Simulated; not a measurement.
# Se4Ga2Zn, r2SCAN: a self-consistent calculation at fixed positions

Program: an electronic-structure code (development build), plane waves with its own PAW datasets. The cell is a known structure type with other elements put in, at an estimated volume. It was generated, and needn't be a real material.

## Input

Lengths are in Å, energies in eV and positions fractional. Keys for the starting density, mixing and convergence are left out.

```yaml
crystal:
  lattice:
    - [0.0, 5.491566, 0.0]
    - [5.491566, 0.0, 0.0]
    - [2.745783, 2.745783, -5.490604]
  atoms:
    - { symbol: Se, position: [0.35, 0.39, 0.74] }
    - { symbol: Se, position: [0.61, 0.09, 0.26] }
    - { symbol: Se, position: [0.91, 0.87, 0.74] }
    - { symbol: Se, position: [0.13, 0.65, 0.26] }
    - { symbol: Ga, position: [0.75, 0.25, 0.5] }
    - { symbol: Zn, position: [0.0, 0.0, 0.0] }
    - { symbol: Ga, position: [0.5, 0.5, 0.0] }
kpoints:
  mp_grid: { grid: [4, 4, 4], shift: [0.0, 0.0, 0.5] }
magnetization:
  spin_polarized: false
scf:
  occupations: { method: fermi_dirac, width: 0.1482 }
  lower_state_search: "off"
hamiltonian:
  pseudopotentials: { kind: paw }
  xc: r2scan
total_charge: -1
basis:
  ecutwfc: 500
```

## Result

- Free energy: -32814.6861 eV per cell, -4687.8123 eV per atom (its zero depends on the PAW datasets)
- Energy extrapolated to zero smearing: -32814.5759 eV per cell
- Valence electrons: 103
- k-points at the start of the run: 12
- Spin: not polarised

Electrons near each atom are the smooth valence density's integral over a sphere (radii in Å: Se 1.40, Ga 1.40, Zn 1.40). The spheres may overlap, only waves up to 11 Å⁻¹ are summed, and the values aren't ionic charges.

| Atom | Electrons |
|---|---|
| Se 1 | 15.21 |
| Se 2 | 15.21 |
| Se 3 | 15.21 |
| Se 4 | 15.21 |
| Ga 5 | 12.14 |
| Zn 6 | 11.69 |
| Ga 7 | 12.16 |

Long-wave Fourier components of the smooth valence density, as its integral over the cell times exp(-iG·r), in electrons:

| h k l | d, Å | Re | Im |
|---|---|---|---|
| 0 0 1 | 5.491 | 6.99 | 0.00 |
| 0 1 0 | 4.912 | 1.57 | -5.98 |
| 0 1 1 | 4.912 | 1.57 | 5.98 |
| 1 0 0 | 4.912 | 1.57 | 5.98 |
| 1 0 1 | 4.912 | 1.57 | -5.98 |
| 1 1 1 | 3.883 | 8.80 | 0.00 |
| 1 -1 0 | 3.883 | 8.80 | 0.00 |
| 1 1 0 | 3.170 | 27.4 | 44.3 |
| 1 1 2 | 3.170 | 27.4 | -44.3 |
| 1 -1 1 | 3.170 | 27.4 | 44.3 |
| 1 -1 -1 | 3.170 | 27.4 | -44.3 |
| 0 1 2 | 3.046 | -2.73 | -12.5 |
| 0 1 -1 | 3.046 | -2.73 | 12.5 |
| 1 0 2 | 3.046 | -2.73 | 12.5 |

This state isn't known to be the ground state.
